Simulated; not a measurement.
# Cr2O2Br2, PBE: a self-consistent calculation at fixed positions

Program: an electronic-structure code (development build), plane waves with its own PAW datasets. The cell is strained, with displaced atoms. It was generated, and needn't be a real material.

## Input

Lengths are in Å, energies in eV and positions fractional. Keys for the starting density, mixing and convergence are left out.

```yaml
crystal:
  lattice:
    - [3.900836, 0.000536, 0.057224]
    - [0.000449, 3.155242, 0.036968]
    - [0.12384, 0.095622, 8.674127]
  atoms:
    - { symbol: Cr, position: [0.248557, 0.226863, 0.087359] }
    - { symbol: Cr, position: [0.721284, 0.674848, 0.891801] }
    - { symbol: O, position: [0.214542, 0.776204, 0.972793] }
    - { symbol: O, position: [0.72522, 0.228742, 0.035066] }
    - { symbol: Br, position: [0.286993, 0.6829, 0.32358] }
    - { symbol: Br, position: [0.752519, 0.179401, 0.694717] }
kpoints:
  mp_grid: { grid: [5, 6, 2], shift: [0.0, 0.5, 0.5] }
magnetization:
  spin_polarized: false
scf:
  occupations: { method: fermi_dirac }
  lower_state_search: "off"
hamiltonian:
  pseudopotentials: { kind: paw }
  xc: pbe
basis:
  ecutwfc: 420
```

## Result

- Free energy: -13456.8150 eV per cell, -2242.8025 eV per atom (its zero depends on the PAW datasets)
- Energy extrapolated to zero smearing: -13456.6570 eV per cell
- Valence electrons: 54
- k-points at the start of the run: 30
- Spin: not polarised

Electrons near each atom are the smooth valence density's integral over a sphere (radii in Å: Cr 1.40, O 0.95, Br 1.40). The spheres may overlap, only waves up to 11 Å⁻¹ are summed, and the values aren't ionic charges.

| Atom | Electrons |
|---|---|
| Cr 1 | 14.26 |
| Cr 2 | 13.99 |
| O 3 | 5.76 |
| O 4 | 5.75 |
| Br 5 | 6.08 |
| Br 6 | 6.25 |

Long-wave Fourier components of the smooth valence density, as its integral over the cell times exp(-iG·r), in electrons:

| h k l | d, Å | Re | Im |
|---|---|---|---|
| 0 0 1 | 8.670 | 27.8 | 1.36 |
| 0 0 2 | 4.335 | 10.7 | 1.33 |
| 1 0 0 | 3.900 | -2.41 | 0.07 |
| 1 0 1 | 3.596 | -17.4 | -0.51 |
| 1 0 -1 | 3.518 | 15.7 | -0.43 |
| 0 1 0 | 3.155 | -1.56 | -0.96 |
| 0 1 1 | 2.986 | -7.70 | -2.86 |
| 0 1 -1 | 2.943 | 6.24 | -0.47 |
| 1 0 2 | 2.942 | -9.62 | -4.50 |
| 0 0 3 | 2.890 | 7.28 | -2.36 |
| 1 0 -2 | 2.858 | 10.3 | -1.35 |
| 0 1 2 | 2.579 | -19.6 | -7.85 |
| 0 1 -2 | 2.524 | 20.5 | 4.05 |
| 1 -1 0 | 2.453 | 5.40 | -3.15 |

This state isn't known to be the ground state.
